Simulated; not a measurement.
# Si2O10Na2Sb2, a composed functional: a self-consistent calculation at fixed positions

Program: an electronic-structure code (development build), plane waves with its own PAW datasets. The cell is a known structure type with other elements put in, at an estimated volume. It was generated, and needn't be a real material.

## Input

Lengths are in Å, energies in eV and positions fractional. Keys for the starting density, mixing and convergence are left out.

```yaml
crystal:
  lattice:
    - [3.36714, 4.451769, 0.0]
    - [3.36714, -4.451769, 0.0]
    - [3.015209, 0.0, -6.573671]
  atoms:
    - { symbol: Si, position: [0.3138, 0.6862, 0.75] }
    - { symbol: Si, position: [0.6862, 0.3138, 0.25] }
    - { symbol: O, position: [0.6297, 0.7581, 0.5891] }
    - { symbol: O, position: [0.2419, 0.3703, 0.9109] }
    - { symbol: O, position: [0.3703, 0.2419, 0.4109] }
    - { symbol: O, position: [0.7581, 0.6297, 0.0891] }
    - { symbol: Na, position: [0.3337, 0.6663, 0.25] }
    - { symbol: Na, position: [0.6663, 0.3337, 0.75] }
    - { symbol: Sb, position: [0.0, 0.0, 0.0] }
    - { symbol: Sb, position: [0.0, 0.0, 0.5] }
    - { symbol: O, position: [0.3107, 0.9075, 0.8845] }
    - { symbol: O, position: [0.0925, 0.6893, 0.6155] }
    - { symbol: O, position: [0.6893, 0.0925, 0.1155] }
    - { symbol: O, position: [0.9075, 0.3107, 0.3845] }
    - { symbol: O, position: [0.0772, 0.9228, 0.25] }
    - { symbol: O, position: [0.9228, 0.0772, 0.75] }
kpoints:
  mp_grid: { grid: [4, 4, 3], shift: [0.5, 0.5, 0.5] }
magnetization:
  spin_polarized: false
scf:
  occupations: { method: fermi_dirac }
  lower_state_search: "off"
hamiltonian:
  pseudopotentials: { kind: paw }
  xc: { exchange: { slater: 0.82, b88: 0.18 }, correlation: vwn5 }
basis:
  ecutwfc: 420
```

## Result

- Free energy: -22532.1419 eV per cell, -1408.2589 eV per atom (its zero depends on the PAW datasets)
- Energy extrapolated to zero smearing: -22532.1419 eV per cell
- Valence electrons: 116
- k-points at the start of the run: 16
- Spin: not polarised

Electrons near each atom are the smooth valence density's integral over a sphere (radii in Å: Si 1.40, O 0.95, Na 1.40, Sb 1.40). The spheres may overlap, only waves up to 11 Å⁻¹ are summed, and the values aren't ionic charges.

| Atom | Electrons |
|---|---|
| Si 1 | 5.47 |
| Si 2 | 5.47 |
| O 3 | 5.79 |
| O 4 | 5.79 |
| O 5 | 5.79 |
| O 6 | 5.79 |
| Na 7 | 8.38 |
| Na 8 | 8.38 |
| Sb 9 | 14.07 |
| Sb 10 | 14.07 |
| O 11 | 5.77 |
| O 12 | 5.77 |
| O 13 | 5.77 |
| O 14 | 5.77 |
| O 15 | 5.81 |
| O 16 | 5.81 |

Long-wave Fourier components of the smooth valence density, as the integral over the cell of the density times exp(-iG·r), in electrons:

| h k l | d, Å | Re | Im |
|---|---|---|---|
| 1 0 0 | 5.044 | 21.7 | 0.00 |
| 0 1 0 | 5.044 | 21.7 | 0.00 |
| 1 0 1 | 4.896 | -5.37 | 0.00 |
| 0 1 1 | 4.896 | 5.37 | 0.00 |
| 1 -1 0 | 4.452 | 15.3 | 0.00 |
| 1 -1 -1 | 3.686 | -2.06 | 0.00 |
| 1 -1 1 | 3.686 | 2.06 | 0.00 |
| 1 0 -1 | 3.467 | 0.78 | 0.00 |
| 0 1 -1 | 3.467 | -0.78 | 0.00 |
| 0 1 2 | 3.325 | 34.3 | 0.00 |
| 1 0 2 | 3.325 | 34.3 | 0.00 |
| 0 0 2 | 3.287 | 3.40 | 0.00 |
| 1 1 0 | 3.061 | 31.7 | 0.00 |
| 1 1 2 | 2.931 | -5.34 | 0.00 |

This state isn't known to be the ground state.
